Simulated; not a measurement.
# F8, PBE: a self-consistent calculation at fixed positions

Program: an electronic-structure code (development build), plane waves with its own PAW datasets. The cell is strained, with displaced atoms. It was generated, and needn't be a real material.

## Input

Lengths are in Å, energies in eV and positions fractional. Keys for the starting density, mixing and convergence are left out.

```yaml
crystal:
  lattice:
    - [2.832607, 5.036533, 0.008394]
    - [2.789436, -1.654715, -0.022443]
    - [2.850026, 1.656688, -7.441009]
  atoms:
    - { symbol: F, position: [0.356213, 0.307259, 0.896631] }
    - { symbol: F, position: [0.837463, 0.8043, 0.904806] }
    - { symbol: F, position: [0.222497, 0.593992, 0.604361] }
    - { symbol: F, position: [0.709334, 0.095201, 0.603598] }
    - { symbol: F, position: [0.155652, 0.152561, 0.097461] }
    - { symbol: F, position: [0.668272, 0.688446, 0.091166] }
    - { symbol: F, position: [0.270029, 0.900134, 0.40118] }
    - { symbol: F, position: [0.784016, 0.383958, 0.395403] }
kpoints:
  mp_grid: { grid: [4, 6, 3], shift: [0.0, 0.0, 0.5] }
magnetization:
  spin_polarized: false
scf:
  occupations: { method: gaussian, width: 0.0155 }
  lower_state_search: "off"
hamiltonian:
  pseudopotentials: { kind: paw }
  xc: pbe
basis:
  ecutwfc: 420
```

## Result

- Free energy: -6443.1309 eV per cell, -805.3914 eV per atom (its zero depends on the PAW datasets)
- Energy extrapolated to zero smearing: -6443.1309 eV per cell
- Valence electrons: 56
- k-points at the start of the run: 38
- Spin: not polarised

Electrons near each atom are the smooth valence density's integral over a sphere (radii in Å: F 0.96). The spheres may overlap, only waves up to 11 Å⁻¹ are summed, and the values aren't ionic charges.

| Atom | Electrons |
|---|---|
| F 1 | 6.38 |
| F 2 | 6.52 |
| F 3 | 6.35 |
| F 4 | 6.35 |
| F 5 | 6.38 |
| F 6 | 6.52 |
| F 7 | 6.35 |
| F 8 | 6.35 |

Long-wave Fourier components of the smooth valence density, as its integral over the cell times exp(-iG·r), in electrons:

| h k l | d, Å | Re | Im |
|---|---|---|---|
| 0 0 1 | 7.433 | 0.53 | 0.49 |
| 1 0 0 | 5.389 | -0.15 | 0.46 |
| 1 0 1 | 5.380 | 0.04 | -0.40 |
| 1 0 -1 | 3.766 | -0.25 | 2.39 |
| 1 0 2 | 3.756 | -0.28 | 0.49 |
| 0 0 2 | 3.717 | 14.4 | 0.15 |
| 0 1 1 | 3.177 | 0.46 | 0.15 |
| 0 1 0 | 3.159 | 1.28 | 0.15 |
| 2 0 1 | 2.888 | 2.26 | 1.41 |
| 1 -1 0 | 2.856 | 4.85 | -1.71 |
| 1 1 1 | 2.800 | -36.0 | -2.12 |
| 0 1 2 | 2.730 | 1.62 | 0.19 |
| 0 1 -1 | 2.696 | 0.39 | 1.81 |
| 2 0 0 | 2.695 | -25.7 | -0.40 |

This state isn't known to be the ground state.
